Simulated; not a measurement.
# Ge6Nd6Ni6, PBE: a self-consistent calculation at fixed positions

Program: an electronic-structure code (development build), plane waves with its own PAW datasets. The cell is a slab in vacuum. It was generated, and needn't be a real material.

## Input

Lengths are in Å, energies in eV and positions fractional. Keys for the starting density, mixing and convergence are left out.

```yaml
crystal:
  lattice:
    - [4.200665, 0.0, 0.0]
    - [-0.018226, -4.207634, 0.0]
    - [0.0, 0.0, 33.044453]
  atoms:
    - { symbol: Ge, position: [0.511767, 0.008035, 0.065446] }
    - { symbol: Ge, position: [0.487864, 0.979481, 0.273496] }
    - { symbol: Ge, position: [0.530376, 0.980149, 0.481936] }
    - { symbol: Ge, position: [0.993992, 0.551807, 0.142696] }
    - { symbol: Ge, position: [0.988657, 0.487868, 0.347786] }
    - { symbol: Ge, position: [0.013668, 0.498412, 0.556603] }
    - { symbol: Nd, position: [0.48478, 0.966516, 0.164221] }
    - { symbol: Nd, position: [0.493239, 0.006064, 0.371633] }
    - { symbol: Nd, position: [0.494985, 0.019484, 0.583872] }
    - { symbol: Nd, position: [0.013227, 0.507153, 0.043747] }
    - { symbol: Nd, position: [0.957359, 0.494355, 0.247419] }
    - { symbol: Nd, position: [0.979992, 0.481083, 0.451639] }
    - { symbol: Ni, position: [0.018947, 0.962651, 0.103725] }
    - { symbol: Ni, position: [0.031213, 0.986735, 0.318976] }
    - { symbol: Ni, position: [0.96747, 0.960805, 0.521484] }
    - { symbol: Ni, position: [0.542969, 0.521562, 0.10417] }
    - { symbol: Ni, position: [0.482948, 0.505722, 0.306634] }
    - { symbol: Ni, position: [0.504766, 0.467889, 0.518543] }
kpoints:
  mp_grid: { grid: [4, 4, 1], shift: [0.0, 0.0, 0.0] }
magnetization:
  spin_polarized: false
scf:
  occupations: { method: fermi_dirac }
  lower_state_search: "off"
hamiltonian:
  pseudopotentials: { kind: paw }
  xc: pbe
basis:
  ecutwfc: 420
```

## Result

- Free energy: -104793.8683 eV per cell, -5821.8816 eV per atom (its zero depends on the PAW datasets)
- Energy extrapolated to zero smearing: -104791.9897 eV per cell
- Valence electrons: 276
- k-points at the start of the run: 10
- Spin: not polarised

Electrons near each atom are the smooth valence density's integral over a sphere (radii in Å: Ge 1.40, Nd 1.40, Ni 1.38). The spheres may overlap, only waves up to 11 Å⁻¹ are summed, and the values aren't ionic charges.

| Atom | Electrons |
|---|---|
| Ge 1 | 13.19 |
| Ge 2 | 13.22 |
| Ge 3 | 13.22 |
| Ge 4 | 13.39 |
| Ge 5 | 13.28 |
| Ge 6 | 13.21 |
| Nd 7 | 11.62 |
| Nd 8 | 11.63 |
| Nd 9 | 11.57 |
| Nd 10 | 11.61 |
| Nd 11 | 11.56 |
| Nd 12 | 11.51 |
| Ni 13 | 18.03 |
| Ni 14 | 17.96 |
| Ni 15 | 17.89 |
| Ni 16 | 17.95 |
| Ni 17 | 17.94 |
| Ni 18 | 17.85 |

Long-wave Fourier components of the smooth valence density, as the integral over the cell of the density times exp(-iG·r), in electrons:

| h k l | d, Å | Re | Im |
|---|---|---|---|
| 0 0 1 | 33.044 | -50.6 | -126 |
| 0 0 2 | 16.522 | 40.1 | -40.5 |
| 0 0 3 | 11.015 | -24.8 | -12.3 |
| 0 0 4 | 8.261 | -1.43 | -98.9 |
| 0 0 5 | 6.609 | -92.9 | 37.8 |
| 0 0 6 | 5.507 | 14.0 | 14.4 |
| 0 0 7 | 4.721 | -5.42 | 9.35 |
| 0 1 0 | 4.208 | -0.23 | 12.7 |
| 1 0 0 | 4.201 | -0.29 | 4.93 |
| 0 1 1 | 4.174 | 7.33 | 9.68 |
| 0 1 -1 | 4.174 | -12.7 | 5.28 |
| 1 0 1 | 4.167 | 0.91 | -2.76 |
| 1 0 -1 | 4.167 | 2.16 | -1.59 |
| 0 0 8 | 4.131 | -1.44 | 1.37 |

This state isn't known to be the ground state. Spin polarisation was switched off, and a magnetic state may lie much lower.
